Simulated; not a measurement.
# Ca2PdO3, r2SCAN +U with spin-orbit coupling: a self-consistent calculation at fixed positions

Program: an electronic-structure code (development build), plane waves with its own PAW datasets. The cell is a known structure type with other elements put in, at an estimated volume. It was generated, and needn't be a real material.

## Input

Lengths are in Å, energies in eV and positions fractional. Keys for the starting density, mixing and convergence are left out.

```yaml
crystal:
  lattice:
    - [0.0, 0.0, 3.311971]
    - [0.0, -3.840423, 0.0]
    - [6.218965, 1.920212, -1.655986]
  atoms:
    - { symbol: Ca, position: [0.65, 0.15, 0.3] }
    - { symbol: Ca, position: [0.35, 0.85, 0.7] }
    - { symbol: Pd, position: [0.0, 0.5, 0.0], spin: 1, spin_axis: [0.92599, 0.28591, -0.24657] }
    - { symbol: O, position: [0.84, 0.34, 0.68] }
    - { symbol: O, position: [0.16, 0.66, 0.32] }
    - { symbol: O, position: [0.0, 0.0, 0.0] }
kpoints:
  mp_grid: { grid: [6, 5, 3], shift: [0.0, 0.5, 0.5] }
magnetization:
  noncollinear: true
  spin_orbit: true
scf:
  occupations: { method: fermi_dirac, width: 0.072 }
hamiltonian:
  pseudopotentials: { kind: paw_fr }
  xc: r2scan
  hubbard:
    projectors: all-electron-ortho-atomic
    sites: [{ species: Pd, l: d, u_eff: 1.28 }]
basis:
  ecutwfc: 500
```

## Result

- Free energy: -12331.9415 eV per cell, -2055.3236 eV per atom (its zero depends on the PAW datasets)
- Energy extrapolated to zero smearing: -12331.9415 eV per cell
- Valence electrons: 56
- k-points at the start of the run: 46
- Spin: spinor wavefunctions, with every site's spin moment under 0.01 μB

Electrons near each atom are the smooth valence density's integral over a sphere (radii in Å: Ca 1.40, Pd 1.40, O 0.95). The spheres may overlap, only waves up to 11 Å⁻¹ are summed, and the values aren't ionic charges.

| Atom | Electrons |
|---|---|
| Ca 1 | 8.51 |
| Ca 2 | 8.51 |
| Pd 3 | 18.00 |
| O 4 | 5.70 |
| O 5 | 5.70 |
| O 6 | 5.83 |

Eigenvalues of the Hubbard occupation matrices (spin and orbital together):

- Pd 3 4d: 0.47 0.47 0.94 0.94 0.99 0.99 0.99 0.99 0.99 0.99

Long-wave Fourier components of the smooth valence density, as its integral over the cell times exp(-iG·r), in electrons:

| h k l | d, Å | Re | Im |
|---|---|---|---|
| 0 0 1 | 6.219 | 11.7 | 0.00 |
| 0 1 -1 | 3.670 | -5.97 | 0.00 |
| 0 1 0 | 3.670 | -5.97 | 0.00 |
| 1 0 -1 | 3.200 | 14.8 | 0.00 |
| 1 0 0 | 3.200 | 14.8 | 0.00 |
| 0 0 2 | 3.110 | 1.24 | 0.00 |
| 0 1 -2 | 2.817 | -8.17 | 0.00 |
| 0 1 1 | 2.817 | -8.17 | 0.00 |
| 1 0 -2 | 2.588 | 15.4 | 0.00 |
| 1 0 1 | 2.588 | 15.4 | 0.00 |
| 1 -1 0 | 2.508 | -23.2 | 0.00 |
| 1 1 -1 | 2.508 | -23.2 | 0.00 |
| 1 1 -2 | 2.326 | 0.52 | 0.00 |
| 1 -1 -1 | 2.326 | 0.52 | 0.00 |

This state isn't known to be the ground state.
